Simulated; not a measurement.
# Rh3Pa, a composed functional: a self-consistent calculation at fixed positions

Program: an electronic-structure code (development build), plane waves with its own PAW datasets. The cell is disordered. It was generated, and needn't be a real material.

## Input

Lengths are in Å, energies in eV and positions fractional. Keys for the starting density, mixing and convergence are left out.

```yaml
crystal:
  lattice:
    - [4.244077, -0.037519, 0.404199]
    - [-0.135108, 3.604156, 2.892653]
    - [-0.084034, -1.489466, 3.671598]
  atoms:
    - { symbol: Rh, position: [0.572173, 0.899355, 0.2433] }
    - { symbol: Rh, position: [0.916925, 0.477669, 0.459924] }
    - { symbol: Rh, position: [0.055953, 0.967954, 0.517833] }
    - { symbol: Pa, position: [0.384551, 0.47857, 0.919746] }
kpoints:
  mp_grid: { grid: [4, 4, 5], shift: [0.5, 0.5, 0.5] }
magnetization:
  spin_polarized: false
scf:
  occupations: { method: fermi_dirac }
  lower_state_search: "off"
hamiltonian:
  pseudopotentials: { kind: paw }
  xc: { exchange: r2scan, correlation: pbe }
basis:
  ecutwfc: 500
```

## Result

- Free energy: -32899.6447 eV per cell, -8224.9112 eV per atom (its zero depends on the PAW datasets)
- Energy extrapolated to zero smearing: -32899.5880 eV per cell
- Valence electrons: 64
- k-points at the start of the run: 40
- Spin: not polarised

Electrons near each atom are the smooth valence density's integral over a sphere (radii in Å: Rh 1.40, Pa 1.40). The spheres may overlap, only waves up to 11 Å⁻¹ are summed, and the values aren't ionic charges.

| Atom | Electrons |
|---|---|
| Rh 1 | 16.65 |
| Rh 2 | 16.78 |
| Rh 3 | 16.64 |
| Pa 4 | 9.81 |

Long-wave Fourier components of the smooth valence density, as its integral over the cell times exp(-iG·r), in electrons:

| h k l | d, Å | Re | Im |
|---|---|---|---|
| 0 1 0 | 4.428 | 3.13 | 7.87 |
| 1 0 0 | 4.253 | 6.53 | 2.88 |
| 0 0 1 | 3.788 | -18.4 | -11.1 |
| 0 1 1 | 3.399 | 2.00 | -9.16 |
| 1 1 0 | 3.073 | -5.42 | -6.73 |
| 1 -1 0 | 3.062 | -2.05 | 2.54 |
| 1 0 1 | 2.926 | -14.2 | 2.87 |
| 1 0 -1 | 2.740 | -27.6 | -9.85 |
| 1 1 1 | 2.739 | -4.86 | 23.8 |
| 1 -1 -1 | 2.579 | -4.16 | 1.54 |
| 0 1 -1 | 2.541 | -7.63 | 4.97 |
| 1 -1 1 | 2.223 | 7.99 | 15.2 |
| 0 2 0 | 2.214 | 19.1 | 13.1 |
| 0 2 1 | 2.207 | -5.07 | -6.60 |

This state isn't known to be the ground state.
